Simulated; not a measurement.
# Be2Se2Bi, r2SCAN with spin-orbit coupling: a self-consistent calculation at fixed positions

Program: an electronic-structure code (development build), plane waves with its own PAW datasets. The cell is a crystal's, with a point defect. It was generated, and needn't be a real material.

## Input

Lengths are in Å, energies in eV and positions fractional. Keys for the starting density, mixing and convergence are left out.

```yaml
crystal:
  lattice:
    - [-2.950392, 5.877356, 2.868843]
    - [2.931382, -0.035529, 2.92089]
    - [2.903215, 2.91877, -0.007362]
  atoms:
    - { symbol: Be, position: [0.979727, 0.006117, 0.073894] }
    - { symbol: Be, position: [0.509623, 0.47824, 0.957775] }
    - { symbol: Se, position: [0.134139, 0.345409, 0.360367] }
    - { symbol: Se, position: [0.613821, 0.98008, 0.218738] }
    - { symbol: Bi, position: [0.837446, 0.566842, 0.676829] }
kpoints:
  mp_grid: { grid: [3, 5, 5], shift: [0.5, 0.0, 0.5] }
magnetization:
  noncollinear: true
  spin_orbit: true
scf:
  occupations: { method: gaussian, width: 0.2959 }
hamiltonian:
  pseudopotentials: { kind: paw_fr }
  xc: r2scan
basis:
  ecutwfc: 500
```

## Result

- Free energy: -23508.6576 eV per cell, -4701.7315 eV per atom (its zero depends on the PAW datasets)
- Energy extrapolated to zero smearing: -23508.6184 eV per cell
- Valence electrons: 51
- k-points at the start of the run: 38
- Spin: spinor wavefunctions, with every site's spin moment under 0.01 μB

Electrons near each atom are the smooth valence density's integral over a sphere (radii in Å: Be 1.31, Se 1.40, Bi 1.40). The spheres may overlap, only waves up to 11 Å⁻¹ are summed, and the values aren't ionic charges.

| Atom | Electrons |
|---|---|
| Be 1 | 2.04 |
| Be 2 | 2.02 |
| Se 3 | 15.09 |
| Se 4 | 15.35 |
| Bi 5 | 13.45 |

Long-wave Fourier components of the smooth valence density, as its integral over the cell times exp(-iG·r), in electrons:

| h k l | d, Å | Re | Im |
|---|---|---|---|
| 1 0 0 | 6.740 | 5.44 | 9.95 |
| 0 1 0 | 3.536 | -3.32 | -4.71 |
| 1 0 1 | 3.534 | -15.3 | 10.4 |
| 0 1 1 | 3.515 | 0.78 | -9.74 |
| 1 -1 0 | 3.410 | -4.84 | 11.1 |
| 2 0 0 | 3.370 | -2.46 | -15.2 |
| 0 0 1 | 3.367 | -7.92 | -12.7 |
| 1 1 1 | 3.356 | 19.6 | 16.2 |
| 2 0 1 | 2.937 | -21.2 | -2.08 |
| 1 -1 -1 | 2.922 | -24.6 | -5.81 |
| 1 1 0 | 2.911 | -25.0 | 0.37 |
| 2 -1 0 | 2.712 | 14.7 | -9.47 |
| 1 0 -1 | 2.669 | -2.87 | -1.60 |
| 2 1 1 | 2.666 | 6.92 | 0.43 |

This state isn't known to be the ground state.
